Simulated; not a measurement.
# S4Cl4Pd6, a composed functional: a self-consistent calculation at fixed positions

Program: an electronic-structure code (development build), plane waves with its own PAW datasets. The cell is a known structure type with other elements put in, at an estimated volume. It was generated, and needn't be a real material.

## Input

Lengths are in Å, energies in eV and positions fractional. Keys for the starting density, mixing and convergence are left out.

```yaml
crystal:
  lattice:
    - [-4.137709, 4.137709, 4.137709]
    - [4.137709, -4.137709, 4.137709]
    - [4.137709, 4.137709, -4.137709]
  atoms:
    - { symbol: S, position: [0.548, 0.548, 0.548] }
    - { symbol: S, position: [0.5, 0.0, 0.952] }
    - { symbol: S, position: [0.952, 0.5, 0.0] }
    - { symbol: S, position: [0.0, 0.952, 0.5] }
    - { symbol: Cl, position: [0.028, 0.028, 0.028] }
    - { symbol: Cl, position: [0.5, 0.0, 0.472] }
    - { symbol: Cl, position: [0.472, 0.5, 0.0] }
    - { symbol: Cl, position: [0.0, 0.472, 0.5] }
    - { symbol: Pd, position: [0.25, 0.555, 0.305] }
    - { symbol: Pd, position: [0.75, 0.945, 0.195] }
    - { symbol: Pd, position: [0.305, 0.25, 0.555] }
    - { symbol: Pd, position: [0.195, 0.75, 0.945] }
    - { symbol: Pd, position: [0.555, 0.305, 0.25] }
    - { symbol: Pd, position: [0.945, 0.195, 0.75] }
kpoints:
  mp_grid: { grid: [3, 3, 3], shift: [0.5, 0.5, 0.5] }
magnetization:
  spin_polarized: false
scf:
  occupations: { method: fermi_dirac, width: 0.0259 }
  lower_state_search: "off"
hamiltonian:
  pseudopotentials: { kind: paw }
  xc: { exchange: { rpbe: 0.32, b88: 0.68 }, correlation: lyp }
basis:
  ecutwfc: 420
```

## Result

- Free energy: -49872.9828 eV per cell, -3562.3559 eV per atom (its zero depends on the PAW datasets)
- Energy extrapolated to zero smearing: -49872.9738 eV per cell
- Valence electrons: 160
- k-points at the start of the run: 4
- Spin: not polarised

Electrons near each atom are the smooth valence density's integral over a sphere (radii in Å: S 1.32, Cl 1.28, Pd 1.40). The spheres may overlap, only waves up to 11 Å⁻¹ are summed, and the values aren't ionic charges.

| Atom | Electrons |
|---|---|
| S 1 | 5.49 |
| S 2 | 5.49 |
| S 3 | 5.49 |
| S 4 | 5.49 |
| Cl 5 | 6.14 |
| Cl 6 | 6.14 |
| Cl 7 | 6.14 |
| Cl 8 | 6.14 |
| Pd 9 | 17.24 |
| Pd 10 | 17.24 |
| Pd 11 | 17.24 |
| Pd 12 | 17.24 |
| Pd 13 | 17.24 |
| Pd 14 | 17.24 |

Long-wave Fourier components of the smooth valence density, as its integral over the cell times exp(-iG·r), in electrons:

| h k l | d, Å | Re | Im |
|---|---|---|---|
| 0 0 1 | 5.852 | 0.00 | -18.2 |
| 0 1 0 | 5.852 | 0.00 | -18.2 |
| 0 1 -1 | 5.852 | 0.00 | 18.2 |
| 1 0 0 | 5.852 | 0.00 | -18.2 |
| 1 0 -1 | 5.852 | 0.00 | -18.2 |
| 1 -1 0 | 5.852 | 0.00 | 18.2 |
| 1 -1 -1 | 4.138 | -17.4 | 0.00 |
| 1 1 -1 | 4.138 | -17.4 | 0.00 |
| 1 -1 1 | 4.138 | -17.4 | 0.00 |
| 1 0 -2 | 3.378 | -15.2 | -29.2 |
| 1 -2 0 | 3.378 | 15.2 | 29.2 |
| 2 -1 -1 | 3.378 | -15.2 | 29.2 |
| 0 1 1 | 3.378 | 15.2 | 29.2 |
| 0 1 -2 | 3.378 | 15.2 | 29.2 |

This state isn't known to be the ground state.
